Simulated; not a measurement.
# Ge2Rh2, HSE06: a self-consistent calculation at fixed positions

Program: an electronic-structure code (development build), plane waves with its own PAW datasets. The cell is a crystal's, with a point defect. It was generated, and needn't be a real material.

## Input

Lengths are in Å, energies in eV and positions fractional. Keys for the starting density, mixing and convergence are left out.

```yaml
crystal:
  lattice:
    - [0.002405, 4.134443, 0.010379]
    - [4.078408, 0.002405, 0.008158]
    - [2.030137, 2.055359, -5.185176]
  atoms:
    - { symbol: Ge, position: [0.358887, 0.35148, 0.283784] }
    - { symbol: Ge, position: [0.648262, 0.690373, 0.727368] }
    - { symbol: Rh, position: [0.789193, 0.283173, 0.44684], spin: 1.0 }
    - { symbol: Rh, position: [0.275741, 0.751067, 0.452977], spin: 1.0 }
kpoints:
  mp_grid: { grid: [3, 3, 2], shift: [0, 0, 0] }
magnetization:
  spin_polarized: true
scf:
  occupations: { method: fermi_dirac }
hamiltonian:
  pseudopotentials: { kind: paw }
  xc: hse06
basis:
  ecutwfc: 420
```

## Result

The hybrid ran on the mesh above. Its free energy and density were then corrected to a 5×5×4 mesh, by adding the change that a PBE run showed between the two meshes.

- Free energy: -21401.3309 eV per cell, -5350.3327 eV per atom (its zero depends on the PAW datasets)
- Valence electrons: 62
- k-points at the start of the run: 10
- Spin: collinear, with every site's spin moment under 0.01 μB

Electrons near each atom are the smooth valence density's integral over a sphere (radii in Å: Ge 1.40, Rh 1.40). The spheres may overlap, only waves up to 11 Å⁻¹ are summed, and the values aren't ionic charges.

| Atom | Electrons |
|---|---|
| Ge 1 | 13.93 |
| Ge 2 | 12.93 |
| Rh 3 | 16.64 |
| Rh 4 | 16.63 |

Long-wave Fourier components of the smooth valence density, as its integral over the cell times exp(-iG·r), in electrons:

| h k l | d, Å | Re | Im |
|---|---|---|---|
| 0 0 1 | 5.194 | -31.7 | -8.84 |
| 1 0 0 | 3.848 | -12.2 | 0.07 |
| 1 0 1 | 3.835 | -15.0 | 0.78 |
| 0 1 0 | 3.801 | -12.9 | 1.61 |
| 0 1 1 | 3.791 | -14.4 | 3.18 |
| 1 1 1 | 2.905 | -2.60 | -3.58 |
| 1 -1 0 | 2.902 | -2.15 | 4.11 |
| 1 0 -1 | 2.661 | 14.9 | 0.76 |
| 1 0 2 | 2.648 | 15.3 | -1.34 |
| 0 1 -1 | 2.645 | 18.9 | -2.56 |
| 0 1 2 | 2.635 | 12.3 | -3.27 |
| 0 0 2 | 2.597 | -1.35 | 12.2 |
| 1 1 0 | 2.542 | 10.5 | -4.48 |
| 1 -1 -1 | 2.534 | 16.3 | -7.35 |

This state isn't known to be the ground state.
